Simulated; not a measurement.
# Lu2N2, PBE: a self-consistent calculation at fixed positions

Program: an electronic-structure code (development build), plane waves with its own PAW datasets. The cell is strained, with displaced atoms. It was generated, and needn't be a real material.

## Input

Lengths are in Å, energies in eV and positions fractional. Keys for the starting density, mixing and convergence are left out.

```yaml
crystal:
  lattice:
    - [-2.408923, 4.767408, 2.29348]
    - [2.456821, -0.011606, 2.36459]
    - [2.3877, 2.344335, 0.057514]
  atoms:
    - { symbol: Lu, position: [0.018887, 0.0219, 0.002887] }
    - { symbol: Lu, position: [0.511785, 0.528838, 0.974752] }
    - { symbol: "N", position: [0.293808, 0.740607, 0.498273] }
    - { symbol: "N", position: [0.744393, 0.270667, 0.461046] }
kpoints:
  mp_grid: { grid: [4, 6, 7], shift: [0.5, 0.5, 0.0] }
magnetization:
  spin_polarized: false
scf:
  occupations: { method: fermi_dirac }
  lower_state_search: "off"
hamiltonian:
  pseudopotentials: { kind: paw }
  xc: pbe
basis:
  ecutwfc: 420
```

## Result

- Free energy: -30239.3455 eV per cell, -7559.8364 eV per atom (its zero depends on the PAW datasets)
- Energy extrapolated to zero smearing: -30239.3430 eV per cell
- Valence electrons: 60
- k-points at the start of the run: 84
- Spin: not polarised

Electrons near each atom are the smooth valence density's integral over a sphere (radii in Å: Lu 1.40, N 1.02). The spheres may overlap, only waves up to 11 Å⁻¹ are summed, and the values aren't ionic charges.

| Atom | Electrons |
|---|---|
| Lu 1 | 23.07 |
| Lu 2 | 23.36 |
| N 3 | 4.94 |
| N 4 | 4.89 |

Long-wave Fourier components of the smooth valence density, as its integral over the cell times exp(-iG·r), in electrons:

| h k l | d, Å | Re | Im |
|---|---|---|---|
| 1 0 0 | 5.438 | -1.55 | -0.79 |
| 0 1 1 | 2.909 | -0.39 | -2.26 |
| 0 1 0 | 2.836 | -0.57 | 0.75 |
| 1 0 1 | 2.821 | 1.71 | -3.65 |
| 1 -1 0 | 2.773 | 26.4 | 2.62 |
| 1 1 1 | 2.757 | 25.6 | -5.84 |
| 2 0 0 | 2.719 | 25.9 | -4.74 |
| 0 0 1 | 2.668 | 25.6 | 1.44 |
| 1 -1 -1 | 2.409 | 35.2 | -1.43 |
| 2 0 1 | 2.366 | 33.8 | -4.12 |
| 1 1 0 | 2.317 | 33.1 | -8.08 |
| 2 -1 0 | 2.218 | 1.84 | -2.23 |
| 2 1 1 | 2.169 | 0.70 | -3.12 |
| 1 0 -1 | 2.118 | 0.45 | 1.70 |

This state isn't known to be the ground state.
